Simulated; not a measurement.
# O8As4Rb4Sn, a composed functional: a self-consistent calculation at fixed positions

Program: an electronic-structure code (development build), plane waves with its own PAW datasets. The cell is a crystal's, with a point defect. It was generated, and needn't be a real material.

## Input

Lengths are in Å, energies in eV and positions fractional. Keys for the starting density, mixing and convergence are left out.

```yaml
crystal:
  lattice:
    - [7.383785, 0.03802, 0.049858]
    - [0.040391, 7.797155, 0.025945]
    - [0.036972, 0.01811, 5.489859]
  atoms:
    - { symbol: O, position: [0.262301, 0.03816, 0.241671] }
    - { symbol: O, position: [0.730874, 0.94154, 0.741825] }
    - { symbol: O, position: [0.254872, 0.443921, 0.744665] }
    - { symbol: O, position: [0.734777, 0.566878, 0.257517] }
    - { symbol: As, position: [0.144253, 0.852865, 0.244846] }
    - { symbol: As, position: [0.854149, 0.138356, 0.732591] }
    - { symbol: As, position: [0.149284, 0.638909, 0.761991] }
    - { symbol: As, position: [0.84528, 0.367882, 0.242485] }
    - { symbol: Rb, position: [0.342007, 0.402741, 0.273379] }
    - { symbol: Rb, position: [0.632359, 0.619059, 0.742394] }
    - { symbol: Rb, position: [0.3643, 0.121821, 0.757431] }
    - { symbol: Rb, position: [0.627485, 0.892757, 0.2609] }
    - { symbol: O, position: [0.259109, 0.745307, 0.995439] }
    - { symbol: O, position: [0.7419, 0.240118, 0.482341] }
    - { symbol: O, position: [0.742931, 0.260196, 0.985924] }
    - { symbol: O, position: [0.272138, 0.741339, 0.475107] }
    - { symbol: Sn, position: [0.020542, 0.349031, 0.810252] }
kpoints:
  mp_grid: { grid: [3, 3, 4], shift: [0.0, 0.0, 0.0] }
magnetization:
  spin_polarized: false
scf:
  occupations: { method: gaussian, width: 0.0366 }
  lower_state_search: "off"
hamiltonian:
  pseudopotentials: { kind: paw }
  xc:
    exchange: { pbe: { weight: 1.0, kappa: 0.949, mu: 0.2673 } }
    correlation: lda
basis:
  ecutwfc: 420
```

## Result

- Free energy: -43785.4939 eV per cell, -2575.6173 eV per atom (its zero depends on the PAW datasets)
- Energy extrapolated to zero smearing: -43785.4922 eV per cell
- Valence electrons: 158
- k-points at the start of the run: 19
- Spin: not polarised

Electrons near each atom are the smooth valence density's integral over a sphere (radii in Å: O 0.95, As 1.40, Rb 1.40, Sn 1.40). The spheres may overlap, only waves up to 11 Å⁻¹ are summed, and the values aren't ionic charges.

| Atom | Electrons |
|---|---|
| O 1 | 5.79 |
| O 2 | 5.70 |
| O 3 | 5.97 |
| O 4 | 5.74 |
| As 5 | 15.40 |
| As 6 | 15.52 |
| As 7 | 15.41 |
| As 8 | 15.28 |
| Rb 9 | 7.52 |
| Rb 10 | 7.52 |
| Rb 11 | 7.53 |
| Rb 12 | 7.52 |
| O 13 | 5.89 |
| O 14 | 5.86 |
| O 15 | 5.84 |
| O 16 | 5.78 |
| Sn 17 | 13.20 |

Long-wave Fourier components of the smooth valence density, as its integral over the cell times exp(-iG·r), in electrons:

| h k l | d, Å | Re | Im |
|---|---|---|---|
| 0 1 0 | 7.797 | -8.88 | -7.99 |
| 1 0 0 | 7.383 | 22.0 | -2.07 |
| 0 0 1 | 5.489 | 2.98 | 9.75 |
| 1 1 0 | 5.388 | 23.9 | -8.01 |
| 1 -1 0 | 5.334 | -39.0 | 12.4 |
| 0 1 1 | 4.502 | 7.36 | -7.12 |
| 0 1 -1 | 4.475 | -13.6 | 3.15 |
| 1 0 1 | 4.434 | 6.16 | 6.80 |
| 1 0 -1 | 4.377 | 4.84 | -12.4 |
| 0 2 0 | 3.898 | -12.0 | 8.52 |
| 1 1 1 | 3.873 | -25.6 | -11.4 |
| 1 -1 1 | 3.835 | -42.0 | -3.08 |
| 1 1 -1 | 3.818 | 20.2 | 3.69 |
| 1 -1 -1 | 3.815 | 33.9 | 1.37 |

This state isn't known to be the ground state.
